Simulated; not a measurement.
# InCa, PBE: a self-consistent calculation at fixed positions

Program: an electronic-structure code (development build), plane waves with its own PAW datasets. The cell is a known structure type with other elements put in, then strained and with its atoms displaced. It was generated, and needn't be a real material.

## Input

Lengths are in Å, energies in eV and positions fractional. Keys for the starting density, mixing and convergence are left out.

```yaml
crystal:
  lattice:
    - [3.825416, -0.011349, -0.005492]
    - [-0.011349, 3.791589, -0.007779]
    - [-0.005492, -0.007779, 3.797649]
  atoms:
    - { symbol: In, position: [0.474788, 0.499341, 0.507873] }
    - { symbol: Ca, position: [0.997026, 0.998292, 0.987199] }
kpoints:
  mp_grid: { grid: [5, 5, 5], shift: [0.0, 0.0, 0.0] }
magnetization:
  spin_polarized: false
scf:
  occupations: { method: fermi_dirac }
  lower_state_search: "off"
hamiltonian:
  pseudopotentials: { kind: paw }
  xc: pbe
basis:
  ecutwfc: 420
```

## Result

- Free energy: -7415.5587 eV per cell, -3707.7794 eV per atom (its zero depends on the PAW datasets)
- Energy extrapolated to zero smearing: -7415.5300 eV per cell
- Valence electrons: 23
- k-points at the start of the run: 63
- Spin: not polarised

Electrons near each atom are the smooth valence density's integral over a sphere (radii in Å: In 1.40, Ca 1.40). The spheres may overlap, only waves up to 11 Å⁻¹ are summed, and the values aren't ionic charges.

| Atom | Electrons |
|---|---|
| In 1 | 11.47 |
| Ca 2 | 8.46 |

Long-wave Fourier components of the smooth valence density, as its integral over the cell times exp(-iG·r), in electrons:

| h k l | d, Å | Re | Im |
|---|---|---|---|
| 1 0 0 | 3.825 | -2.32 | -1.32 |
| 0 0 1 | 3.798 | -2.44 | 0.99 |
| 0 1 0 | 3.792 | -2.42 | 0.03 |
| 1 -1 0 | 2.701 | 11.8 | 1.09 |
| 1 0 -1 | 2.699 | 11.7 | 1.10 |
| 1 0 1 | 2.691 | 11.8 | 1.24 |
| 0 1 -1 | 2.689 | 11.8 | 0.01 |
| 1 1 0 | 2.685 | 11.7 | 1.25 |
| 0 1 1 | 2.678 | 11.8 | 0.15 |
| 1 -1 1 | 2.202 | -1.18 | -0.19 |
| 1 -1 -1 | 2.200 | -1.09 | -1.38 |
| 1 1 -1 | 2.197 | -1.08 | -1.33 |
| 1 1 1 | 2.187 | -1.18 | -0.15 |
| 2 0 0 | 1.913 | 7.58 | 1.51 |

This state isn't known to be the ground state.
